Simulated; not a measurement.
# O3TiLa, PBE: a self-consistent calculation at fixed positions

Program: an electronic-structure code (development build), plane waves with its own PAW datasets. The cell matches entry 4124868 of the Crystallography Open Database, at 1.037 times its volume per atom.

## Input

Lengths are in Å, energies in eV and positions fractional. Keys for the starting density, mixing and convergence are left out.

```yaml
crystal:
  lattice:
    - [3.968325, 0.0, 0.0]
    - [0.0, 3.968325, 0.0]
    - [0.0, 0.0, 3.968325]
  atoms:
    - { symbol: O, position: [0.5, 0.5, 0.0] }
    - { symbol: O, position: [0.0, 0.5, 0.5] }
    - { symbol: O, position: [0.5, 0.0, 0.5] }
    - { symbol: Ti, position: [0.5, 0.5, 0.5] }
    - { symbol: La, position: [0.0, 0.0, 0.0] }
kpoints:
  mp_grid: { grid: [5, 5, 5], shift: [0.0, 0.0, 0.0] }
magnetization:
  spin_polarized: false
scf:
  occupations: { method: fermi_dirac, width: 0.0132 }
  lower_state_search: "off"
hamiltonian:
  pseudopotentials: { kind: paw }
  xc: pbe
basis:
  ecutwfc: 420
```

## Result

- Free energy: -10460.4403 eV per cell, -2092.0881 eV per atom (its zero depends on the PAW datasets)
- Energy extrapolated to zero smearing: -10460.4377 eV per cell
- Valence electrons: 41
- k-points at the start of the run: 10
- Spin: not polarised

Electrons near each atom are the smooth valence density's integral over a sphere (radii in Å: O 0.95, Ti 1.40, La 1.40). The spheres may overlap, only waves up to 11 Å⁻¹ are summed, and the values aren't ionic charges.

| Atom | Electrons |
|---|---|
| O 1 | 5.72 |
| O 2 | 5.72 |
| O 3 | 5.72 |
| Ti 4 | 11.99 |
| La 5 | 8.12 |

Long-wave Fourier components of the smooth valence density, as the integral over the cell of the density times exp(-iG·r), in electrons:

| h k l | d, Å | Re | Im |
|---|---|---|---|
| 0 0 1 | 3.968 | -8.01 | 0.00 |
| 0 1 0 | 3.968 | -8.01 | 0.00 |
| 1 0 0 | 3.968 | -8.01 | 0.00 |
| 0 1 1 | 2.806 | 6.13 | 0.00 |
| 0 1 -1 | 2.806 | 6.13 | 0.00 |
| 1 0 1 | 2.806 | 6.13 | 0.00 |
| 1 0 -1 | 2.806 | 6.13 | 0.00 |
| 1 1 0 | 2.806 | 6.13 | 0.00 |
| 1 -1 0 | 2.806 | 6.13 | 0.00 |
| 1 1 1 | 2.291 | 7.40 | 0.00 |
| 1 1 -1 | 2.291 | 7.40 | 0.00 |
| 1 -1 1 | 2.291 | 7.40 | 0.00 |
| 1 -1 -1 | 2.291 | 7.40 | 0.00 |
| 0 0 2 | 1.984 | 15.1 | 0.00 |

This state isn't known to be the ground state.
